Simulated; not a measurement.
# Os4S8, r2SCAN: a self-consistent calculation at fixed positions

Program: an electronic-structure code (development build), plane waves with its own PAW datasets. The cell is a known structure type with other elements put in, then strained and with its atoms displaced. It was generated, and needn't be a real material.

## Input

Lengths are in Å, energies in eV and positions fractional. Keys for the starting density, mixing and convergence are left out.

```yaml
crystal:
  lattice:
    - [5.688458, -0.011896, -0.035094]
    - [-0.011896, 5.684233, 0.020475]
    - [-0.035094, 0.020475, 5.744803]
  atoms:
    - { symbol: Os, position: [0.004106, 0.999739, 0.993818] }
    - { symbol: Os, position: [0.506824, 0.999373, 0.506894] }
    - { symbol: Os, position: [0.519355, 0.490121, 0.998622] }
    - { symbol: Os, position: [0.997839, 0.481817, 0.503693] }
    - { symbol: S, position: [0.395228, 0.386438, 0.389271] }
    - { symbol: S, position: [0.116951, 0.623767, 0.878307] }
    - { symbol: S, position: [0.890639, 0.119966, 0.6052] }
    - { symbol: S, position: [0.616329, 0.878931, 0.120414] }
    - { symbol: S, position: [0.6215, 0.610242, 0.616823] }
    - { symbol: S, position: [0.873844, 0.386053, 0.117028] }
    - { symbol: S, position: [0.105449, 0.87995, 0.382771] }
    - { symbol: S, position: [0.376652, 0.113244, 0.896027] }
kpoints:
  mp_grid: { grid: [3, 3, 3], shift: [0.5, 0.5, 0.0] }
magnetization:
  spin_polarized: false
scf:
  occupations: { method: fermi_dirac }
  lower_state_search: "off"
hamiltonian:
  pseudopotentials: { kind: paw }
  xc: r2scan
basis:
  ecutwfc: 500
```

## Result

- Free energy: -52842.2212 eV per cell, -4403.5184 eV per atom (its zero depends on the PAW datasets)
- Energy extrapolated to zero smearing: -52842.2172 eV per cell
- Valence electrons: 112
- k-points at the start of the run: 14
- Spin: not polarised

Electrons near each atom are the smooth valence density's integral over a sphere (radii in Å: Os 1.40, S 1.32). The spheres may overlap, only waves up to 11 Å⁻¹ are summed, and the values aren't ionic charges.

| Atom | Electrons |
|---|---|
| Os 1 | 15.18 |
| Os 2 | 15.07 |
| Os 3 | 15.24 |
| Os 4 | 15.23 |
| S 5 | 5.60 |
| S 6 | 5.56 |
| S 7 | 5.78 |
| S 8 | 5.58 |
| S 9 | 5.67 |
| S 10 | 5.71 |
| S 11 | 5.56 |
| S 12 | 5.65 |

Long-wave Fourier components of the smooth valence density, as the integral over the cell of the density times exp(-iG·r), in electrons:

| h k l | d, Å | Re | Im |
|---|---|---|---|
| 0 0 1 | 5.744 | -0.24 | 1.15 |
| 1 0 0 | 5.688 | 0.28 | 2.57 |
| 0 1 0 | 5.684 | -0.12 | -2.01 |
| 1 0 -1 | 4.067 | -0.92 | -0.42 |
| 0 1 1 | 4.055 | 0.21 | 1.05 |
| 1 -1 0 | 4.029 | 0.26 | -1.64 |
| 0 1 -1 | 4.026 | 0.30 | 0.60 |
| 1 0 1 | 4.017 | 0.28 | 0.48 |
| 1 1 0 | 4.012 | 0.76 | -2.30 |
| 1 -1 -1 | 3.320 | 30.0 | -3.67 |
| 1 1 -1 | 3.295 | 29.7 | -0.05 |
| 1 1 1 | 3.284 | 29.9 | -0.59 |
| 1 -1 1 | 3.277 | 29.8 | -4.12 |
| 0 0 2 | 2.872 | 37.3 | -0.35 |

This state isn't known to be the ground state.
